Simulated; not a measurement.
# Cs3S4, PBE: a self-consistent calculation at fixed positions

Program: an electronic-structure code (development build), plane waves with its own PAW datasets. The system is an isolated atom, molecule or cluster in a periodic box.

## Input

Lengths are in Å, energies in eV and positions fractional. Keys for the starting density, mixing and convergence are left out.

```yaml
crystal:
  lattice:
    - [12.543239, 0.0, 0.0]
    - [0.0, 16.926241, 0.0]
    - [0.0, 0.0, 16.935013]
  atoms:
    - { symbol: Cs, position: [0.413893713, 0.693282893, 0.542806122] }
    - { symbol: S, position: [0.466377186, 0.629887327, 0.348991984] }
    - { symbol: Cs, position: [0.500626606, 0.500636748, 0.500880401] }
    - { symbol: S, position: [0.540051459, 0.437115902, 0.306558238] }
    - { symbol: S, position: [0.447349888, 0.560542898, 0.693441762] }
    - { symbol: Cs, position: [0.586106287, 0.306717107, 0.45861632] }
    - { symbol: S, position: [0.538575544, 0.367646216, 0.649907195] }
kpoints:
  mp_grid: { grid: [1, 1, 1], shift: [0.0, 0.0, 0.0] }
magnetization:
  spin_polarized: true
scf:
  occupations: { method: fermi_dirac }
hamiltonian:
  pseudopotentials: { kind: paw }
  xc: pbe
basis:
  ecutwfc: 420
```

## Result

- Free energy: -20617.3461 eV per cell, -2945.3352 eV per atom (its zero depends on the PAW datasets)
- Energy extrapolated to zero smearing: -20617.1703 eV per cell
- Valence electrons: 51
- k-points at the start of the run: 1
- Spin: collinear
- Total spin moment of the cell: about 4.9 μB

Electrons near each atom are the smooth valence density's integral over a sphere (radii in Å: Cs 1.40, S 1.32). The spheres may overlap, only waves up to 11 Å⁻¹ are summed, and the values aren't ionic charges. The spin moments are the program's own, from other spheres that don't overlap.

| Atom | Electrons | Spin moment, μB |
|---|---|---|
| Cs 1 | 6.68 | 0.01 |
| S 2 | 4.91 | 1.05 |
| Cs 3 | 6.71 | 0.01 |
| S 4 | 4.91 | 1.07 |
| S 5 | 4.91 | 1.06 |
| Cs 6 | 6.68 | 0.01 |
| S 7 | 4.92 | 1.05 |

Long-wave Fourier components of the smooth valence density, as its integral over the cell times exp(-iG·r), in electrons:

| h k l | d, Å | Re | Im |
|---|---|---|---|
| 0 0 1 | 16.935 | -35.5 | 0.10 |
| 0 1 0 | 16.926 | -34.0 | -0.12 |
| 1 0 0 | 12.543 | -45.1 | -0.24 |
| 0 1 1 | 11.972 | 21.1 | 0.04 |
| 0 1 -1 | 11.972 | 22.9 | 0.11 |
| 1 0 1 | 10.080 | 34.2 | 0.08 |
| 1 0 -1 | 10.080 | 28.0 | -0.08 |
| 1 1 0 | 10.078 | 41.3 | 0.42 |
| 1 -1 0 | 10.078 | 20.1 | 0.16 |
| 1 1 1 | 8.660 | -30.0 | 0.06 |
| 1 1 -1 | 8.660 | -26.4 | -0.29 |
| 1 -1 1 | 8.660 | -13.9 | -0.36 |
| 1 -1 -1 | 8.660 | -8.92 | 0.41 |
| 0 0 2 | 8.467 | 7.84 | -0.22 |

This state isn't known to be the ground state.
